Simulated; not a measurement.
# CoCl3Rb, PBE +U: a self-consistent calculation at fixed positions

Program: an electronic-structure code (development build), plane waves with its own PAW datasets. The cell is a known structure type with other elements put in, at an estimated volume. It was generated, and needn't be a real material.

## Input

Lengths are in Å, energies in eV and positions fractional. Keys for the starting density, mixing and convergence are left out.

```yaml
crystal:
  lattice:
    - [5.04506222, 0.0, 0.0]
    - [0.0, 5.04506222, 0.0]
    - [0.0, 0.0, 5.04506222]
  atoms:
    - { symbol: Co, position: [0.0, 0.0, 0.0], spin: 3.0 }
    - { symbol: Cl, position: [0.5, 0.0, 0.0] }
    - { symbol: Cl, position: [0.0, 0.5, 0.0] }
    - { symbol: Cl, position: [0.0, 0.0, 0.5] }
    - { symbol: Rb, position: [0.5, 0.5, 0.5] }
kpoints:
  mp_grid: { grid: [4, 4, 4], shift: [0.0, 0.0, 0.0] }
magnetization:
  spin_polarized: true
scf:
  occupations: { method: fermi_dirac }
hamiltonian:
  pseudopotentials: { kind: paw }
  xc: pbe
  hubbard:
    sites: [{ species: Co, l: d, u_eff: 3.67 }]
    projectors: all-electron-ortho-atomic
basis:
  ecutwfc: 420
```

## Result

- Free energy: -11636.7650 eV per cell, -2327.3530 eV per atom (its zero depends on the PAW datasets)
- Energy extrapolated to zero smearing: -11636.7649 eV per cell
- Valence electrons: 47
- k-points at the start of the run: 36 (the crystal's symmetry wasn't imposed)
- Spin: collinear
- Total spin moment of the cell: about 3.0 μB

Electrons near each atom are the smooth valence density's integral over a sphere (radii in Å: Co 1.39, Cl 1.28, Rb 1.40). The spheres may overlap, only waves up to 11 Å⁻¹ are summed, and the values aren't ionic charges. The spin moments are the program's own, from other spheres that don't overlap.

| Atom | Electrons | Spin moment, μB |
|---|---|---|
| Co 1 | 15.86 | 2.71 |
| Cl 2 | 6.24 | 0.06 |
| Cl 3 | 6.24 | 0.06 |
| Cl 4 | 6.24 | 0.06 |
| Rb 5 | 7.45 | 0.00 |

Eigenvalues of the Hubbard occupation matrices (spin up; spin down):

- Co 1 3d: 1.00 1.00 1.00 1.00 1.00; 0.04 0.12 0.12 1.00 1.00

Long-wave Fourier components of the smooth valence density, as the integral over the cell of the density times exp(-iG·r), in electrons:

| h k l | d, Å | Re | Im |
|---|---|---|---|
| 0 0 1 | 5.045 | 13.8 | 0.00 |
| 0 1 0 | 5.045 | 13.8 | 0.00 |
| 1 0 0 | 5.045 | 13.8 | 0.00 |
| 0 1 1 | 3.567 | 14.0 | 0.00 |
| 0 1 -1 | 3.567 | 13.9 | 0.00 |
| 1 0 1 | 3.567 | 13.9 | 0.00 |
| 1 0 -1 | 3.567 | 14.0 | 0.00 |
| 1 1 0 | 3.567 | 13.9 | 0.00 |
| 1 -1 0 | 3.567 | 14.0 | 0.00 |
| 1 1 1 | 2.913 | -1.95 | 0.00 |
| 1 1 -1 | 2.913 | -1.95 | 0.00 |
| 1 -1 1 | 2.913 | -1.95 | 0.00 |
| 1 -1 -1 | 2.913 | -1.94 | 0.00 |
| 0 0 2 | 2.522 | 22.3 | 0.00 |

This state isn't known to be the ground state.
